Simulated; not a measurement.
# MgO3Sr2, r2SCAN: a self-consistent calculation at fixed positions

Program: an electronic-structure code (development build), plane waves with its own PAW datasets. The cell is a known structure type with other elements put in, then strained and with its atoms displaced. It was generated, and needn't be a real material.

## Input

Lengths are in Å, energies in eV and positions fractional. Keys for the starting density, mixing and convergence are left out.

```yaml
crystal:
  lattice:
    - [2.556377, 2.409628, 0.000484]
    - [2.556196, -2.409437, 0.001401]
    - [1.619699, 0.00222, -11.36105]
  atoms:
    - { symbol: Mg, position: [0.697981, 0.729944, 0.501837] }
    - { symbol: O, position: [0.197125, 0.157353, 0.509835] }
    - { symbol: O, position: [0.789664, 0.856633, 0.320794] }
    - { symbol: Sr, position: [0.349811, 0.299795, 0.272959] }
    - { symbol: Sr, position: [0.16203, 0.204264, 0.721562] }
    - { symbol: O, position: [0.743575, 0.756229, 0.649413] }
kpoints:
  mp_grid: { grid: [5, 5, 2], shift: [0.0, 0.0, 0.0] }
magnetization:
  spin_polarized: false
scf:
  occupations: { method: fermi_dirac }
  lower_state_search: "off"
hamiltonian:
  pseudopotentials: { kind: paw }
  xc: r2scan
basis:
  ecutwfc: 500
```

## Result

- Free energy: -10747.9852 eV per cell, -1791.3309 eV per atom (its zero depends on the PAW datasets)
- Energy extrapolated to zero smearing: -10747.9482 eV per cell
- Valence electrons: 48
- k-points at the start of the run: 26
- Spin: not polarised

Electrons near each atom are the smooth valence density's integral over a sphere (radii in Å: Mg 1.40, O 0.95, Sr 1.40). The spheres may overlap, only waves up to 11 Å⁻¹ are summed, and the values aren't ionic charges.

| Atom | Electrons |
|---|---|
| Mg 1 | 9.74 |
| O 2 | 5.57 |
| O 3 | 5.69 |
| Sr 4 | 8.17 |
| Sr 5 | 8.11 |
| O 6 | 5.73 |

Long-wave Fourier components of the smooth valence density, as its integral over the cell times exp(-iG·r), in electrons:

| h k l | d, Å | Re | Im |
|---|---|---|---|
| 0 0 1 | 11.362 | -24.8 | -0.17 |
| 0 0 2 | 5.681 | -5.50 | -2.44 |
| 0 0 3 | 3.787 | 2.90 | 4.48 |
| 1 0 0 | 3.490 | -0.06 | 3.29 |
| 0 1 0 | 3.490 | 5.04 | 1.90 |
| 1 0 1 | 3.431 | 1.07 | -1.31 |
| 0 1 1 | 3.431 | -3.61 | -5.62 |
| 0 1 -1 | 3.249 | -2.86 | -6.67 |
| 1 0 -1 | 3.249 | -0.36 | -10.2 |
| 1 0 2 | 3.112 | -0.86 | 4.95 |
| 0 1 2 | 3.111 | 0.95 | 9.13 |
| 0 1 -2 | 2.853 | -1.09 | 6.69 |
| 1 0 -2 | 2.853 | -1.41 | 5.84 |
| 0 0 4 | 2.840 | 13.9 | -2.66 |

This state isn't known to be the ground state.
